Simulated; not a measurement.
# Ni2Te2, PBE +U: a self-consistent calculation at fixed positions

Program: an electronic-structure code (development build), plane waves with its own PAW datasets. The cell is a known structure type with other elements put in, at an estimated volume. It was generated, and needn't be a real material.

## Input

Lengths are in Å, energies in eV and positions fractional. Keys for the starting density, mixing and convergence are left out.

```yaml
crystal:
  lattice:
    - [5.75934015, 2.87967008, 2.87967008]
    - [2.87967008, 5.75934015, 2.87967008]
    - [2.87967008, 2.87967008, 5.75934015]
  atoms:
    - { symbol: Ni, position: [0.0, 0.0, 0.0], spin: 2.0 }
    - { symbol: Ni, position: [0.5, 0.5, 0.5], spin: 2.0 }
    - { symbol: Te, position: [0.25, 0.25, 0.25] }
    - { symbol: Te, position: [0.75, 0.75, 0.75] }
kpoints:
  mp_grid: { grid: [5, 5, 5], shift: [0.5, 0.5, 0.5] }
magnetization:
  spin_polarized: true
scf:
  occupations: { method: gaussian, width: 0.0184 }
hamiltonian:
  pseudopotentials: { kind: paw }
  xc: pbe
  hubbard:
    projectors: all-electron-ortho-atomic
    sites: [{ species: Ni, l: d, u_eff: 4.35 }]
basis:
  ecutwfc: 420
```

## Result

- Free energy: -25635.7694 eV per cell, -6408.9423 eV per atom (its zero depends on the PAW datasets)
- Energy extrapolated to zero smearing: -25635.7692 eV per cell
- Valence electrons: 68
- k-points at the start of the run: 63 (the crystal's symmetry wasn't imposed)
- Spin: collinear
- Total spin moment of the cell: about 1.7 μB

Electrons near each atom are the smooth valence density's integral over a sphere (radii in Å: Ni 1.38, Te 1.40). The spheres may overlap, only waves up to 11 Å⁻¹ are summed, and the values aren't ionic charges. The spin moments are the program's own, from other spheres that don't overlap.

| Atom | Electrons | Spin moment, μB |
|---|---|---|
| Ni 1 | 17.13 | 0.97 |
| Ni 2 | 17.13 | 0.97 |
| Te 3 | 13.95 | -0.08 |
| Te 4 | 13.95 | -0.08 |

Long-wave Fourier components of the smooth valence density, as the integral over the cell of the density times exp(-iG·r), in electrons:

| h k l | d, Å | Re | Im |
|---|---|---|---|
| 2 2 2 | 3.325 | 8.04 | 0.00 |
| 1 0 1 | 3.325 | 8.06 | 0.00 |
| 0 1 1 | 3.325 | 8.07 | 0.00 |
| 1 1 0 | 3.325 | 8.06 | 0.00 |
| 1 2 1 | 2.880 | 44.6 | 0.00 |
| 1 1 2 | 2.880 | 44.6 | 0.00 |
| 2 1 1 | 2.880 | 44.5 | 0.00 |
| 3 3 2 | 2.036 | 33.6 | 0.00 |
| 2 3 3 | 2.036 | 33.7 | 0.00 |
| 3 2 3 | 2.036 | 33.6 | 0.00 |
| 1 -1 0 | 2.036 | 33.6 | 0.00 |
| 0 1 -1 | 2.036 | 33.8 | 0.00 |
| 1 0 -1 | 2.036 | 33.6 | 0.00 |
| 3 3 4 | 1.736 | 8.91 | 0.00 |

This state isn't known to be the ground state.
